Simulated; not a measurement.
# La2Pd2F2P2, PBE with spin-orbit coupling: a self-consistent calculation at fixed positions

Program: an electronic-structure code (development build), plane waves with its own PAW datasets. The cell is a known structure type with other elements put in, at an estimated volume. It was generated, and needn't be a real material.

## Input

Lengths are in Å, energies in eV and positions fractional. Keys for the starting density, mixing and convergence are left out.

```yaml
crystal:
  lattice:
    - [4.184706, 0.0, 0.0]
    - [0.0, 4.184706, 0.0]
    - [0.0, 0.0, 8.377478]
  atoms:
    - { symbol: La, position: [0.25, 0.25, 0.1531] }
    - { symbol: La, position: [0.75, 0.75, 0.8469] }
    - { symbol: Pd, position: [0.75, 0.25, 0.5], spin: 1, spin_axis: [0.0, 0.0, 1.0] }
    - { symbol: Pd, position: [0.25, 0.75, 0.5], spin: 1, spin_axis: [0.0, 0.0, 1.0] }
    - { symbol: F, position: [0.75, 0.25, 0.0] }
    - { symbol: F, position: [0.25, 0.75, 0.0] }
    - { symbol: P, position: [0.25, 0.25, 0.626] }
    - { symbol: P, position: [0.75, 0.75, 0.374] }
kpoints:
  mp_grid: { grid: [4, 4, 2], shift: [0.0, 0.0, 0.5] }
magnetization:
  noncollinear: true
  spin_orbit: true
scf:
  occupations: { method: gaussian, width: 0.0191 }
hamiltonian:
  pseudopotentials: { kind: paw_fr }
  xc: pbe
basis:
  ecutwfc: 420
```

## Result

- Free energy: -29597.4601 eV per cell, -3699.6825 eV per atom (its zero depends on the PAW datasets)
- Energy extrapolated to zero smearing: -29597.4594 eV per cell
- Valence electrons: 82
- k-points at the start of the run: 6
- Spin: spinor wavefunctions
- Total spin moment of the cell: about (0.0, 0.0, 0.2) μB

Electrons near each atom are the smooth valence density's integral over a sphere (radii in Å: La 1.40, Pd 1.40, F 0.96, P 1.39). The spheres may overlap, only waves up to 11 Å⁻¹ are summed, and the values aren't ionic charges. The spin moments are the program's own, under a smooth weight round each atom that overlaps its neighbours', so an atom can show some of a neighbour's spin and they needn't add up to the total.

| Atom | Electrons | Spin moment (x, y, z), μB |
|---|---|---|
| La 1 | 8.19 | 0.00, 0.00, 0.02 |
| La 2 | 8.19 | 0.00, 0.00, 0.02 |
| Pd 3 | 17.69 | 0.00, 0.00, 0.02 |
| Pd 4 | 17.69 | 0.00, 0.00, 0.02 |
| F 5 | 6.76 | 0.00, 0.00, 0.01 |
| F 6 | 6.76 | 0.00, 0.00, 0.01 |
| P 7 | 4.91 | 0.00, 0.00, 0.01 |
| P 8 | 4.91 | 0.00, 0.00, 0.01 |

Long-wave Fourier components of the smooth valence density, as its integral over the cell times exp(-iG·r), in electrons:

| h k l | d, Å | Re | Im |
|---|---|---|---|
| 0 0 1 | 8.377 | -15.9 | 0.00 |
| 0 0 2 | 4.189 | 36.0 | 0.00 |
| 0 1 1 | 3.744 | -5.21 | 0.00 |
| 0 1 -1 | 3.744 | 5.21 | 0.00 |
| 1 0 1 | 3.744 | -5.21 | 0.00 |
| 1 0 -1 | 3.744 | 5.21 | 0.00 |
| 0 1 2 | 2.961 | -10.7 | 0.00 |
| 0 1 -2 | 2.961 | 10.7 | 0.00 |
| 1 0 2 | 2.961 | -10.7 | 0.00 |
| 1 0 -2 | 2.961 | 10.7 | 0.00 |
| 1 1 0 | 2.959 | 22.6 | 0.00 |
| 1 -1 0 | 2.959 | -22.6 | 0.00 |
| 0 0 3 | 2.792 | -16.0 | 0.00 |
| 1 1 1 | 2.790 | -13.5 | 0.00 |

This state isn't known to be the ground state.
